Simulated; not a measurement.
# SbNi2La3S6, r2SCAN: a self-consistent calculation at fixed positions

Program: an electronic-structure code (development build), plane waves with its own PAW datasets. The cell is a known structure type with other elements put in, then strained and with its atoms displaced. It was generated, and needn't be a real material.

## Input

Lengths are in Å, energies in eV and positions fractional. Keys for the starting density, mixing and convergence are left out.

```yaml
crystal:
  lattice:
    - [3.255525, 6.073224, 0.055297]
    - [3.41984, -6.168188, 0.043778]
    - [2.14601, -0.038087, -6.222743]
  atoms:
    - { symbol: Sb, position: [0.069908, 0.056194, 0.972176] }
    - { symbol: Ni, position: [0.300331, 0.628522, 0.024084] }
    - { symbol: Ni, position: [0.661546, 0.350296, 0.041439] }
    - { symbol: La, position: [0.142932, 0.830146, 0.522363] }
    - { symbol: La, position: [0.844332, 0.159546, 0.478584] }
    - { symbol: La, position: [0.485195, 0.477316, 0.544344] }
    - { symbol: S, position: [0.757953, 0.760008, 0.784498] }
    - { symbol: S, position: [0.231095, 0.247441, 0.243146] }
    - { symbol: S, position: [0.387842, 0.032456, 0.741763] }
    - { symbol: S, position: [0.958592, 0.638851, 0.215173] }
    - { symbol: S, position: [0.637999, 0.934626, 0.192902] }
    - { symbol: S, position: [0.100642, 0.387163, 0.835617] }
kpoints:
  mp_grid: { grid: [3, 3, 3], shift: [0.5, 0.0, 0.5] }
magnetization:
  spin_polarized: false
scf:
  occupations: { method: gaussian, width: 0.2993 }
  lower_state_search: "off"
hamiltonian:
  pseudopotentials: { kind: paw }
  xc: r2scan
basis:
  ecutwfc: 500
```

## Result

- Free energy: -42428.2883 eV per cell, -3535.6907 eV per atom (its zero depends on the PAW datasets)
- Energy extrapolated to zero smearing: -42428.1653 eV per cell
- Valence electrons: 120
- k-points at the start of the run: 14
- Spin: not polarised

Electrons near each atom are the smooth valence density's integral over a sphere (radii in Å: Sb 1.40, Ni 1.38, La 1.40, S 1.32). The spheres may overlap, only waves up to 11 Å⁻¹ are summed, and the values aren't ionic charges.

| Atom | Electrons |
|---|---|
| Sb 1 | 13.32 |
| Ni 2 | 17.39 |
| Ni 3 | 17.09 |
| La 4 | 8.45 |
| La 5 | 8.30 |
| La 6 | 8.28 |
| S 7 | 5.46 |
| S 8 | 5.60 |
| S 9 | 5.62 |
| S 10 | 5.42 |
| S 11 | 5.35 |
| S 12 | 5.67 |

Long-wave Fourier components of the smooth valence density, as its integral over the cell times exp(-iG·r), in electrons:

| h k l | d, Å | Re | Im |
|---|---|---|---|
| 0 0 1 | 6.254 | 27.3 | -2.71 |
| 1 -1 0 | 6.119 | 2.57 | -0.62 |
| 0 1 0 | 5.690 | -6.30 | -5.01 |
| 1 0 0 | 5.573 | 1.48 | -8.27 |
| 0 1 1 | 4.959 | -13.5 | 1.06 |
| 1 0 1 | 4.873 | 2.48 | -4.73 |
| 1 -1 -1 | 4.379 | -3.80 | -3.92 |
| 1 -1 1 | 4.368 | -2.78 | 7.75 |
| 0 1 -1 | 3.720 | -8.25 | -7.86 |
| 1 0 -1 | 3.690 | -6.53 | -6.10 |
| 1 -2 0 | 3.471 | 18.6 | 3.71 |
| 2 -1 0 | 3.392 | 22.2 | -0.20 |
| 1 -2 -1 | 3.286 | 31.9 | 7.34 |
| 1 1 1 | 3.269 | 21.2 | -5.78 |

This state isn't known to be the ground state.
